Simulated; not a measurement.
# Zr2O8Ge2, PBEsol: a self-consistent calculation at fixed positions

Program: an electronic-structure code (development build), plane waves with its own PAW datasets. The cell matches entry 1542115 of the Crystallography Open Database, at 0.988 times its volume per atom.

## Input

Lengths are in Å, energies in eV and positions fractional. Keys for the starting density, mixing and convergence are left out.

```yaml
crystal:
  lattice:
    - [0.0, 4.845938, 0.0]
    - [4.845938, 0.0, 0.0]
    - [2.422969, 2.422969, -5.253252]
  atoms:
    - { symbol: Zr, position: [0.5, 0.5, 0.0] }
    - { symbol: Zr, position: [0.25, 0.75, 0.5] }
    - { symbol: O, position: [0.2548, 0.3486, 0.8356] }
    - { symbol: O, position: [0.0986, 0.1596, 0.3356] }
    - { symbol: O, position: [0.9096, 0.8158, 0.8356] }
    - { symbol: O, position: [0.5658, 0.5048, 0.3356] }
    - { symbol: O, position: [0.4952, 0.9014, 0.6644] }
    - { symbol: O, position: [0.6514, 0.0904, 0.1644] }
    - { symbol: O, position: [0.8404, 0.4342, 0.6644] }
    - { symbol: O, position: [0.1842, 0.7452, 0.1644] }
    - { symbol: Ge, position: [0.0, 0.0, 0.0] }
    - { symbol: Ge, position: [0.75, 0.25, 0.5] }
kpoints:
  mp_grid: { grid: [4, 4, 4], shift: [0.0, 0.0, 0.0] }
magnetization:
  spin_polarized: false
scf:
  occupations: { method: fermi_dirac }
  lower_state_search: "off"
hamiltonian:
  pseudopotentials: { kind: paw }
  xc: pbesol
basis:
  ecutwfc: 420
```

## Result

- Free energy: -21262.2413 eV per cell, -1771.8534 eV per atom (its zero depends on the PAW datasets)
- Energy extrapolated to zero smearing: -21262.2413 eV per cell
- Valence electrons: 100
- k-points at the start of the run: 14
- Spin: not polarised

Electrons near each atom are the smooth valence density's integral over a sphere (radii in Å: Zr 1.40, O 0.95, Ge 1.40). The spheres may overlap, only waves up to 11 Å⁻¹ are summed, and the values aren't ionic charges.

| Atom | Electrons |
|---|---|
| Zr 1 | 10.26 |
| Zr 2 | 10.26 |
| O 3 | 5.81 |
| O 4 | 5.81 |
| O 5 | 5.81 |
| O 6 | 5.81 |
| O 7 | 5.81 |
| O 8 | 5.81 |
| O 9 | 5.81 |
| O 10 | 5.81 |
| Ge 11 | 14.92 |
| Ge 12 | 14.92 |

Long-wave Fourier components of the smooth valence density, as its integral over the cell times exp(-iG·r), in electrons:

| h k l | d, Å | Re | Im |
|---|---|---|---|
| 0 1 0 | 4.400 | 3.47 | -3.47 |
| 0 1 1 | 4.400 | 3.47 | 3.47 |
| 1 0 0 | 4.400 | 3.47 | 3.47 |
| 1 0 1 | 4.400 | 3.47 | -3.47 |
| 1 1 0 | 2.870 | 28.7 | 0.00 |
| 1 1 2 | 2.870 | 28.7 | 0.00 |
| 1 -1 1 | 2.870 | 28.7 | 0.00 |
| 1 -1 -1 | 2.870 | 28.7 | 0.00 |
| 0 1 2 | 2.838 | 8.74 | -8.74 |
| 0 1 -1 | 2.838 | 8.74 | 8.74 |
| 1 0 2 | 2.838 | 8.74 | 8.74 |
| 1 0 -1 | 2.838 | 8.74 | -8.74 |
| 0 0 2 | 2.627 | 12.1 | 0.00 |
| 0 2 1 | 2.423 | 2.09 | 0.00 |

This state isn't known to be the ground state.
